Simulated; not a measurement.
# Mn2Se2, PBE: a self-consistent calculation at fixed positions

Program: an electronic-structure code (development build), plane waves with its own PAW datasets. The cell is a known structure type with other elements put in, at an estimated volume. It was generated, and needn't be a real material.

## Input

Lengths are in Å, energies in eV and positions fractional. Keys for the starting density, mixing and convergence are left out.

```yaml
crystal:
  lattice:
    - [1.9526, 3.382, 0.0]
    - [-1.9526, 3.382, 0.0]
    - [0.0, 0.0, 6.367866]
  atoms:
    - { symbol: Mn, position: [0.33333, 0.33334, 0.0], spin: 2.52, spin_axis: [0.0, 0.0, 1.0] }
    - { symbol: Mn, position: [0.66666, 0.66667, 0.5], spin: 2.52, spin_axis: [0.86603, 0.0, -0.5] }
    - { symbol: Se, position: [0.33333, 0.33334, 0.37679] }
    - { symbol: Se, position: [0.66666, 0.66667, 0.87679] }
kpoints:
  mp_grid: { grid: [5, 5, 3], shift: [0.0, 0.0, 0.5] }
magnetization:
  noncollinear: true
  spin_orbit: false
scf:
  occupations: { method: fermi_dirac, width: 0.0613 }
hamiltonian:
  pseudopotentials: { kind: paw }
  xc: pbe
basis:
  ecutwfc: 420
```

## Result

The moments were held by a constraint that the input above leaves out: spin_locking {"lock_directions": true}.

- Free energy: -18736.8127 eV per cell, -4684.2032 eV per atom (its zero depends on the PAW datasets)
- Energy extrapolated to zero smearing: -18736.8002 eV per cell
- Valence electrons: 62
- k-points at the start of the run: 10
- Spin: spinor wavefunctions
- Total spin moment of the cell: about (3.9, 0.0, 2.3) μB

Electrons near each atom are the smooth valence density's integral over a sphere (radii in Å: Mn 1.40, Se 1.40). The spheres may overlap, only waves up to 11 Å⁻¹ are summed, and the values aren't ionic charges. The spin moments are the program's own, under a smooth weight round each atom that overlaps its neighbours', so an atom can show some of a neighbour's spin and they needn't add up to the total.

| Atom | Electrons | Spin moment (x, y, z), μB |
|---|---|---|
| Mn 1 | 14.42 | 0.01, 0.00, 3.71 |
| Mn 2 | 14.42 | 3.22, 0.00, -1.84 |
| Se 3 | 15.37 | 0.14, 0.00, -0.03 |
| Se 4 | 15.37 | 0.05, 0.00, 0.14 |

Long-wave Fourier components of the smooth valence density, as its integral over the cell times exp(-iG·r), in electrons:

| h k l | d, Å | Re | Im |
|---|---|---|---|
| 1 0 0 | 3.382 | -22.8 | 0.00 |
| 0 1 0 | 3.382 | -22.8 | 0.00 |
| 1 1 0 | 3.382 | -22.8 | 0.00 |
| 0 0 2 | 3.184 | 21.9 | 22.6 |
| 1 0 1 | 2.987 | -13.2 | -4.39 |
| 1 0 -1 | 2.987 | 13.2 | -4.39 |
| 0 1 1 | 2.987 | -13.2 | -4.39 |
| 0 1 -1 | 2.987 | 13.2 | -4.39 |
| 1 1 1 | 2.987 | 13.2 | 4.39 |
| 1 1 -1 | 2.987 | -13.2 | 4.39 |
| 1 0 2 | 2.318 | -8.86 | -8.94 |
| 1 0 -2 | 2.318 | -8.86 | 8.94 |
| 0 1 2 | 2.318 | -8.86 | -8.94 |
| 0 1 -2 | 2.318 | -8.86 | 8.94 |
